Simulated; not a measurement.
# B6Sc2Al6, a composed functional: a self-consistent calculation at fixed positions

Program: an electronic-structure code (development build), plane waves with its own PAW datasets. The cell is a known structure type with other elements put in, at an estimated volume. It was generated, and needn't be a real material.

## Input

Lengths are in Å, energies in eV and positions fractional. Keys for the starting density, mixing and convergence are left out.

```yaml
crystal:
  lattice:
    - [3.292591, 0.0, 0.0]
    - [-1.646295, 2.851472, 0.0]
    - [0.0, 0.0, 16.463935]
  atoms:
    - { symbol: B, position: [0.3333, 0.6667, 0.25] }
    - { symbol: B, position: [0.6666, 0.3333, 0.75] }
    - { symbol: B, position: [0.3333, 0.6667, 0.5876] }
    - { symbol: B, position: [0.6666, 0.3333, 0.0876] }
    - { symbol: B, position: [0.3333, 0.6667, 0.9124] }
    - { symbol: B, position: [0.6667, 0.3334, 0.4124] }
    - { symbol: Sc, position: [0.0, 0.0, 0.0] }
    - { symbol: Sc, position: [0.0, 0.0, 0.5] }
    - { symbol: Al, position: [0.3333, 0.6667, 0.1293] }
    - { symbol: Al, position: [0.6666, 0.3333, 0.6293] }
    - { symbol: Al, position: [0.3333, 0.6667, 0.3707] }
    - { symbol: Al, position: [0.6667, 0.3334, 0.8707] }
    - { symbol: Al, position: [0.3333, 0.6667, 0.75] }
    - { symbol: Al, position: [0.6666, 0.3333, 0.25] }
kpoints:
  mp_grid: { grid: [6, 6, 2], shift: [0.0, 0.0, 0.0] }
magnetization:
  spin_polarized: false
scf:
  occupations: { method: methfessel_paxton, width: 0.0685 }
  lower_state_search: "off"
hamiltonian:
  pseudopotentials: { kind: paw }
  xc: { exchange: { rpbe: 0.23, b88: 0.77 }, correlation: pbe }
basis:
  ecutwfc: 420
```

## Result

- Free energy: -8456.3665 eV per cell, -604.0262 eV per atom (its zero depends on the PAW datasets)
- Energy extrapolated to zero smearing: -8456.3657 eV per cell
- Valence electrons: 58
- k-points at the start of the run: 40
- Spin: not polarised

Electrons near each atom are the smooth valence density's integral over a sphere (radii in Å: B 1.15, Sc 1.40, Al 1.40). The spheres may overlap, only waves up to 11 Å⁻¹ are summed, and the values aren't ionic charges.

| Atom | Electrons |
|---|---|
| B 1 | 3.53 |
| B 2 | 3.53 |
| B 3 | 3.13 |
| B 4 | 3.13 |
| B 5 | 3.13 |
| B 6 | 3.13 |
| Sc 7 | 10.07 |
| Sc 8 | 10.07 |
| Al 9 | 3.12 |
| Al 10 | 3.12 |
| Al 11 | 3.12 |
| Al 12 | 3.12 |
| Al 13 | 3.14 |
| Al 14 | 3.14 |

Long-wave Fourier components of the smooth valence density, as its integral over the cell times exp(-iG·r), in electrons:

| h k l | d, Å | Re | Im |
|---|---|---|---|
| 0 0 2 | 8.232 | 14.2 | 0.00 |
| 0 0 4 | 4.116 | 12.8 | 0.00 |
| 0 1 0 | 2.852 | 6.75 | 0.00 |
| 1 0 0 | 2.852 | 6.75 | 0.00 |
| 1 -1 0 | 2.852 | 6.75 | 0.00 |
| 0 1 1 | 2.810 | 0.49 | 0.00 |
| 0 1 -1 | 2.810 | -0.49 | 0.00 |
| 1 0 1 | 2.810 | -0.49 | 0.00 |
| 1 0 -1 | 2.810 | 0.49 | 0.00 |
| 1 -1 1 | 2.810 | 0.49 | 0.00 |
| 1 -1 -1 | 2.810 | -0.49 | 0.00 |
| 0 0 6 | 2.744 | 3.08 | 0.00 |
| 0 1 2 | 2.694 | 12.1 | 0.00 |
| 0 1 -2 | 2.694 | 12.1 | 0.00 |

This state isn't known to be the ground state.
